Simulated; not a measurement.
# Tl2S4Cr2Si, a composed functional: a self-consistent calculation at fixed positions

Program: an electronic-structure code (development build), plane waves with its own PAW datasets. The cell is a crystal's, with a point defect. It was generated, and needn't be a real material.

## Input

Lengths are in Å, energies in eV and positions fractional. Keys for the starting density, mixing and convergence are left out.

```yaml
crystal:
  lattice:
    - [5.480474, 3.166101, 7.9e-05]
    - [-1.827846, 3.167869, -0.002515]
    - [-1.824657, 1.051796, 7.543922]
  atoms:
    - { symbol: Tl, position: [0.071259, 0.758047, 0.488883] }
    - { symbol: Tl, position: [0.599091, 0.247606, 0.486899] }
    - { symbol: S, position: [0.207458, 0.445187, 0.185472] }
    - { symbol: S, position: [0.730764, 0.907073, 0.189777] }
    - { symbol: Cr, position: [0.981818, 0.005528, 0.980887] }
    - { symbol: Cr, position: [0.514521, 0.50092, 0.014081] }
    - { symbol: S, position: [0.306044, 0.046795, 0.81928] }
    - { symbol: S, position: [0.807801, 0.645246, 0.824109] }
    - { symbol: Si, position: [0.877415, 0.466313, 0.171713] }
kpoints:
  mp_grid: { grid: [3, 5, 3], shift: [0.5, 0.0, 0.0] }
magnetization:
  spin_polarized: false
scf:
  occupations: { method: fermi_dirac, width: 0.1373 }
  lower_state_search: "off"
hamiltonian:
  pseudopotentials: { kind: paw }
  xc: { exchange: { rpw86: 0.84, b88: 0.16 }, correlation: pbesol }
basis:
  ecutwfc: 420
```

## Result

- Free energy: -34193.6434 eV per cell, -3799.2937 eV per atom (its zero depends on the PAW datasets)
- Energy extrapolated to zero smearing: -34193.3143 eV per cell
- Valence electrons: 82
- k-points at the start of the run: 23
- Spin: not polarised

Electrons near each atom are the smooth valence density's integral over a sphere (radii in Å: Tl 1.40, S 1.32, Cr 1.40, Si 1.40). The spheres may overlap, only waves up to 11 Å⁻¹ are summed, and the values aren't ionic charges.

| Atom | Electrons |
|---|---|
| Tl 1 | 11.24 |
| Tl 2 | 11.21 |
| S 3 | 5.52 |
| S 4 | 5.94 |
| Cr 5 | 13.65 |
| Cr 6 | 13.28 |
| S 7 | 5.25 |
| S 8 | 5.44 |
| Si 9 | 4.72 |

Long-wave Fourier components of the smooth valence density, as its integral over the cell times exp(-iG·r), in electrons:

| h k l | d, Å | Re | Im |
|---|---|---|---|
| 0 0 1 | 7.545 | 13.0 | -4.35 |
| 1 0 0 | 6.268 | 3.87 | 6.36 |
| 1 0 -1 | 5.187 | -1.74 | 1.56 |
| 1 0 1 | 4.524 | 1.91 | 2.13 |
| 0 0 2 | 3.773 | 27.0 | 2.40 |
| 0 1 0 | 3.556 | -0.29 | 1.81 |
| 0 1 1 | 3.553 | -2.24 | 5.60 |
| 1 0 -2 | 3.450 | -0.57 | -0.33 |
| 1 1 0 | 3.137 | 18.2 | 12.4 |
| 1 -1 -1 | 3.135 | 19.0 | 10.9 |
| 2 0 0 | 3.134 | 16.2 | -9.14 |
| 1 0 2 | 3.051 | 0.07 | 5.48 |
| 1 -1 0 | 3.050 | 13.7 | -12.1 |
| 1 1 1 | 3.049 | 14.5 | -12.6 |

This state isn't known to be the ground state.
